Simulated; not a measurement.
# Ho2Se4, PBE +U: a self-consistent calculation at fixed positions

Program: an electronic-structure code (development build), plane waves with its own PAW datasets. The cell is a known structure type with other elements put in, at an estimated volume. It was generated, and needn't be a real material.

## Input

Lengths are in Å, energies in eV and positions fractional. Keys for the starting density, mixing and convergence are left out.

```yaml
crystal:
  lattice:
    - [3.40955109, 3.40955109, 6.81910218]
    - [6.81910218, 3.40955109, 3.40955109]
    - [3.40955109, 6.81910218, 3.40955109]
  atoms:
    - { symbol: Ho, position: [0.0, 0.0, 0.0], spin: 4.0 }
    - { symbol: Ho, position: [0.5, 0.5, 0.5], spin: -4.0 }
    - { symbol: Se, position: [0.125, 0.125, 0.125], spin: 0.0 }
    - { symbol: Se, position: [0.625, 0.625, 0.625], spin: 0.0 }
    - { symbol: Se, position: [0.375, 0.375, 0.375], spin: 0.0 }
    - { symbol: Se, position: [0.875, 0.875, 0.875], spin: 0.0 }
kpoints:
  mp_grid: { grid: [5, 5, 5], shift: [0.5, 0.5, 0.5] }
magnetization:
  spin_polarized: true
scf:
  occupations: { method: fermi_dirac, width: 0.1399 }
hamiltonian:
  pseudopotentials: { kind: paw }
  xc: pbe
  hubbard:
    projectors: all-electron-ortho-atomic
    sites: [{ species: Ho, l: f, u_eff: 6.69 }]
basis:
  ecutwfc: 420
```

## Result

- Free energy: -44521.5097 eV per cell, -7420.2516 eV per atom (its zero depends on the PAW datasets)
- Energy extrapolated to zero smearing: -44521.3661 eV per cell
- Valence electrons: 106
- k-points at the start of the run: 63 (the crystal's symmetry wasn't imposed)
- Spin: collinear
- Total spin moment of the cell: about 0.0 μB

Electrons near each atom are the smooth valence density's integral over a sphere (radii in Å: Ho 1.40, Se 1.40). The spheres may overlap, only waves up to 11 Å⁻¹ are summed, and the values aren't ionic charges. The spin moments are the program's own, from other spheres that don't overlap.

| Atom | Electrons | Spin moment, μB |
|---|---|---|
| Ho 1 | 18.64 | 4.01 |
| Ho 2 | 18.64 | -4.01 |
| Se 3 | 15.00 | 0.02 |
| Se 4 | 15.00 | -0.02 |
| Se 5 | 15.00 | -0.02 |
| Se 6 | 15.00 | 0.02 |

Long-wave Fourier components of the smooth valence density, as its integral over the cell times exp(-iG·r), in electrons:

| h k l | d, Å | Re | Im |
|---|---|---|---|
| 1 0 1 | 3.937 | 31.2 | 0.00 |
| 0 1 1 | 3.937 | 31.2 | 0.00 |
| 1 1 0 | 3.937 | 31.2 | 0.00 |
| 2 2 2 | 3.937 | 31.2 | 0.00 |
| 1 1 2 | 3.410 | -18.2 | 0.00 |
| 2 1 1 | 3.410 | -18.2 | 0.00 |
| 1 2 1 | 3.410 | -18.2 | 0.00 |
| 0 1 -1 | 2.411 | 59.5 | 0.00 |
| 1 -1 0 | 2.411 | 59.5 | 0.00 |
| 1 0 -1 | 2.411 | 59.5 | 0.00 |
| 2 3 3 | 2.411 | 59.5 | 0.00 |
| 3 2 3 | 2.411 | 59.5 | 0.00 |
| 3 3 2 | 2.411 | 59.5 | 0.00 |
| 2 1 3 | 2.056 | 19.0 | 0.00 |

This state isn't known to be the ground state. An open f shell has many self-consistent states, and a run often ends in a higher one.
